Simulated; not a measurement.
# Y2Si2O7, a composed functional: a self-consistent calculation at fixed positions

Program: an electronic-structure code (development build), plane waves with its own PAW datasets. The cell is disordered. It was generated, and needn't be a real material.

## Input

Lengths are in Å, energies in eV and positions fractional. Keys for the starting density, mixing and convergence are left out.

```yaml
crystal:
  lattice:
    - [7.037944, -0.659464, -0.261828]
    - [0.523118, 4.736189, 0.739832]
    - [-0.495923, 0.94505, 4.604892]
  atoms:
    - { symbol: "Y", position: [0.786927, 0.720412, 0.503599] }
    - { symbol: "Y", position: [0.032877, 0.320499, 0.20158] }
    - { symbol: Si, position: [0.462524, 0.103527, 0.500956] }
    - { symbol: Si, position: [0.213517, 0.876572, 0.783598] }
    - { symbol: O, position: [0.47507, 0.839553, 0.086132] }
    - { symbol: O, position: [0.512442, 0.230986, 0.954423] }
    - { symbol: O, position: [0.667601, 0.700661, 0.976393] }
    - { symbol: O, position: [0.341768, 0.530168, 0.425881] }
    - { symbol: O, position: [0.915651, 0.898892, 0.972546] }
    - { symbol: O, position: [0.369909, 0.476873, 0.067007] }
    - { symbol: O, position: [0.274641, 0.914164, 0.225249] }
kpoints:
  mp_grid: { grid: [3, 4, 4], shift: [0.5, 0.0, 0.0] }
magnetization:
  spin_polarized: false
scf:
  occupations: { method: fermi_dirac }
  lower_state_search: "off"
hamiltonian:
  pseudopotentials: { kind: paw }
  xc:
    exchange: { pbe: { weight: 1.0, kappa: 1.044, mu: 0.2228 } }
    correlation: lyp
basis:
  ecutwfc: 420
```

## Result

- Free energy: -12949.5598 eV per cell, -1177.2327 eV per atom (its zero depends on the PAW datasets)
- Energy extrapolated to zero smearing: -12949.4571 eV per cell
- Valence electrons: 72
- k-points at the start of the run: 26
- Spin: not polarised

Electrons near each atom are the smooth valence density's integral over a sphere (radii in Å: Y 1.40, Si 1.40, O 0.95). The spheres may overlap, only waves up to 11 Å⁻¹ are summed, and the values aren't ionic charges.

| Atom | Electrons |
|---|---|
| Y 1 | 8.74 |
| Y 2 | 8.77 |
| Si 3 | 3.21 |
| Si 4 | 3.27 |
| O 5 | 5.48 |
| O 6 | 5.39 |
| O 7 | 5.49 |
| O 8 | 5.48 |
| O 9 | 5.49 |
| O 10 | 5.49 |
| O 11 | 5.60 |

Long-wave Fourier components of the smooth valence density, as the integral over the cell of the density times exp(-iG·r), in electrons:

| h k l | d, Å | Re | Im |
|---|---|---|---|
| 1 0 0 | 6.967 | -8.18 | -3.82 |
| 0 1 0 | 4.534 | -0.90 | 11.0 |
| 0 0 1 | 4.388 | 13.7 | -13.6 |
| 1 0 -1 | 4.041 | 4.08 | 0.52 |
| 1 1 0 | 3.925 | -6.29 | -0.56 |
| 0 1 1 | 3.882 | 2.87 | 1.56 |
| 1 -1 0 | 3.686 | 10.8 | 4.07 |
| 1 -1 -1 | 3.535 | -7.51 | -2.04 |
| 2 0 0 | 3.483 | 2.37 | 11.2 |
| 1 0 1 | 3.454 | -14.7 | -0.74 |
| 1 1 1 | 3.263 | -5.73 | 0.05 |
| 2 0 -1 | 2.991 | 9.34 | -1.07 |
| 2 1 0 | 2.859 | -2.38 | -14.9 |
| 0 1 -1 | 2.723 | 4.94 | -2.85 |

This state isn't known to be the ground state.
